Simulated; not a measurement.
# K2CdSe2O6, a composed functional: a self-consistent calculation at fixed positions

Program: an electronic-structure code (development build), plane waves with its own PAW datasets. The cell matches entry 1560327 of the Crystallography Open Database, at 0.980 times its volume per atom.

## Input

Lengths are in Å, energies in eV and positions fractional. Keys for the starting density, mixing and convergence are left out.

```yaml
crystal:
  lattice:
    - [5.658702, 0.0, 0.0]
    - [-2.829351, 4.90058, 0.0]
    - [0.0, -3.26705, 6.273189]
  atoms:
    - { symbol: K, position: [0.80396, 0.60782, 0.41178] }
    - { symbol: K, position: [0.19604, 0.39218, 0.58822] }
    - { symbol: Cd, position: [0.0, 0.0, 0.0] }
    - { symbol: Se, position: [0.624, 0.2479, 0.8719] }
    - { symbol: Se, position: [0.376, 0.7521, 0.1281] }
    - { symbol: O, position: [0.74196, 0.01822, 0.76018] }
    - { symbol: O, position: [0.74196, 0.48392, 0.76018] }
    - { symbol: O, position: [0.27626, 0.01822, 0.76018] }
    - { symbol: O, position: [0.25804, 0.98178, 0.23982] }
    - { symbol: O, position: [0.72374, 0.98178, 0.23982] }
    - { symbol: O, position: [0.25804, 0.51608, 0.23982] }
kpoints:
  mp_grid: { grid: [4, 4, 3], shift: [0.0, 0.5, 0.0] }
magnetization:
  spin_polarized: false
scf:
  occupations: { method: fermi_dirac, width: 0.0218 }
  lower_state_search: "off"
hamiltonian:
  pseudopotentials: { kind: paw }
  xc: { exchange: r2scan, correlation: pbesol }
basis:
  ecutwfc: 500
```

## Result

- Free energy: -25756.0895 eV per cell, -2341.4627 eV per atom (its zero depends on the PAW datasets)
- Energy extrapolated to zero smearing: -25756.0895 eV per cell
- Valence electrons: 106
- k-points at the start of the run: 24
- Spin: not polarised

Electrons near each atom are the smooth valence density's integral over a sphere (radii in Å: K 1.40, Cd 1.40, Se 1.40, O 0.95). The spheres may overlap, only waves up to 11 Å⁻¹ are summed, and the values aren't ionic charges.

| Atom | Electrons |
|---|---|
| K 1 | 7.83 |
| K 2 | 7.83 |
| Cd 3 | 18.64 |
| Se 4 | 17.14 |
| Se 5 | 17.14 |
| O 6 | 5.82 |
| O 7 | 5.82 |
| O 8 | 5.82 |
| O 9 | 5.82 |
| O 10 | 5.82 |
| O 11 | 5.82 |

Long-wave Fourier components of the smooth valence density, as its integral over the cell times exp(-iG·r), in electrons:

| h k l | d, Å | Re | Im |
|---|---|---|---|
| 0 0 1 | 6.273 | 26.8 | 0.00 |
| 1 -1 0 | 4.742 | -0.40 | 0.00 |
| 0 1 -1 | 4.742 | -0.38 | 0.00 |
| 1 0 0 | 4.742 | -0.38 | 0.00 |
| 1 0 -1 | 4.346 | 16.8 | 0.00 |
| 0 1 0 | 4.346 | 16.8 | 0.00 |
| 1 -1 1 | 4.346 | 16.8 | 0.00 |
| 1 -1 -1 | 3.394 | -15.7 | 0.00 |
| 0 1 -2 | 3.394 | -15.7 | 0.00 |
| 1 0 1 | 3.394 | -15.7 | 0.00 |
| 0 0 2 | 3.137 | -9.66 | 0.00 |
| 0 1 1 | 2.985 | 42.0 | 0.00 |
| 1 0 -2 | 2.985 | 42.0 | 0.00 |
| 1 -1 2 | 2.985 | 42.0 | 0.00 |

This state isn't known to be the ground state.
